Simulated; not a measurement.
# Ca8Si12Ag4, r2SCAN: a self-consistent calculation at fixed positions

Program: an electronic-structure code (development build), plane waves with its own PAW datasets. The cell is a slab in vacuum. It was generated, and needn't be a real material.

## Input

Lengths are in Å, energies in eV and positions fractional. Keys for the starting density, mixing and convergence are left out.

```yaml
crystal:
  lattice:
    - [5.91303, 0.0, 0.0]
    - [-2.832821, -7.488483, 0.0]
    - [0.0, 0.0, 22.00008]
  atoms:
    - { symbol: Ca, position: [0.130754, 0.832881, 0.133427] }
    - { symbol: Ca, position: [0.952974, 0.530546, 0.386706] }
    - { symbol: Ca, position: [0.737272, 0.984122, 0.009822] }
    - { symbol: Ca, position: [0.537686, 0.680335, 0.259407] }
    - { symbol: Ca, position: [0.739599, 0.488689, 0.010549] }
    - { symbol: Ca, position: [0.543013, 0.1764, 0.258151] }
    - { symbol: Ca, position: [0.153998, 0.345462, 0.13673] }
    - { symbol: Ca, position: [0.94097, 0.021504, 0.389569] }
    - { symbol: Si, position: [0.313516, 0.121053, 0.029002] }
    - { symbol: Si, position: [0.126791, 0.825269, 0.283675] }
    - { symbol: Si, position: [0.580795, 0.70241, 0.118215] }
    - { symbol: Si, position: [0.39796, 0.38561, 0.366014] }
    - { symbol: Si, position: [0.972346, 0.547678, 0.231309] }
    - { symbol: Si, position: [0.791762, 0.251416, 0.488603] }
    - { symbol: Si, position: [0.718112, 0.956622, 0.154926] }
    - { symbol: Si, position: [0.532525, 0.666074, 0.403021] }
    - { symbol: Si, position: [0.969032, 0.038741, 0.238465] }
    - { symbol: Si, position: [0.789794, 0.720334, 0.48488] }
    - { symbol: Si, position: [0.733944, 0.490267, 0.155974] }
    - { symbol: Si, position: [0.531789, 0.175584, 0.405319] }
    - { symbol: Ag, position: [0.573171, 0.192109, 0.114224] }
    - { symbol: Ag, position: [0.375333, 0.878269, 0.366395] }
    - { symbol: Ag, position: [0.319607, 0.637331, 0.032034] }
    - { symbol: Ag, position: [0.138188, 0.315488, 0.280444] }
kpoints:
  mp_grid: { grid: [3, 3, 1], shift: [0.0, 0.0, 0.0] }
magnetization:
  spin_polarized: false
scf:
  occupations: { method: fermi_dirac }
  lower_state_search: "off"
hamiltonian:
  pseudopotentials: { kind: paw }
  xc: r2scan
basis:
  ecutwfc: 500
```

## Result

- Free energy: -52658.7865 eV per cell, -2194.1161 eV per atom (its zero depends on the PAW datasets)
- Energy extrapolated to zero smearing: -52658.6280 eV per cell
- Valence electrons: 204
- k-points at the start of the run: 5
- Spin: not polarised

Electrons near each atom are the smooth valence density's integral over a sphere (radii in Å: Ca 1.40, Si 1.40, Ag 1.40). The spheres may overlap, only waves up to 11 Å⁻¹ are summed, and the values aren't ionic charges.

| Atom | Electrons |
|---|---|
| Ca 1 | 8.48 |
| Ca 2 | 8.45 |
| Ca 3 | 8.34 |
| Ca 4 | 8.47 |
| Ca 5 | 8.33 |
| Ca 6 | 8.44 |
| Ca 7 | 8.42 |
| Ca 8 | 8.41 |
| Si 9 | 3.13 |
| Si 10 | 3.58 |
| Si 11 | 3.81 |
| Si 12 | 3.64 |
| Si 13 | 3.62 |
| Si 14 | 2.91 |
| Si 15 | 3.76 |
| Si 16 | 3.65 |
| Si 17 | 3.63 |
| Si 18 | 2.97 |
| Si 19 | 3.74 |
| Si 20 | 3.57 |
| Ag 21 | 18.41 |
| Ag 22 | 18.50 |
| Ag 23 | 18.14 |
| Ag 24 | 18.45 |

Long-wave Fourier components of the smooth valence density, as its integral over the cell times exp(-iG·r), in electrons:

| h k l | d, Å | Re | Im |
|---|---|---|---|
| 0 0 1 | 22.000 | 27.1 | -127 |
| 0 0 2 | 11.000 | 0.94 | -0.96 |
| 0 1 0 | 7.489 | -0.22 | -3.52 |
| 0 0 3 | 7.333 | 35.6 | -37.8 |
| 0 1 1 | 7.089 | -21.0 | -5.87 |
| 0 1 -1 | 7.089 | 0.06 | 0.36 |
| 0 1 2 | 6.190 | -16.8 | 26.0 |
| 0 1 -2 | 6.190 | 9.60 | 11.9 |
| 1 0 0 | 5.530 | -17.9 | -11.9 |
| 0 0 4 | 5.500 | -7.56 | -23.8 |
| 1 -1 0 | 5.468 | -22.9 | 14.3 |
| 1 0 1 | 5.364 | -32.2 | 8.50 |
| 1 0 -1 | 5.364 | 0.06 | -6.57 |
| 1 -1 1 | 5.307 | 3.21 | 14.6 |

This state isn't known to be the ground state.
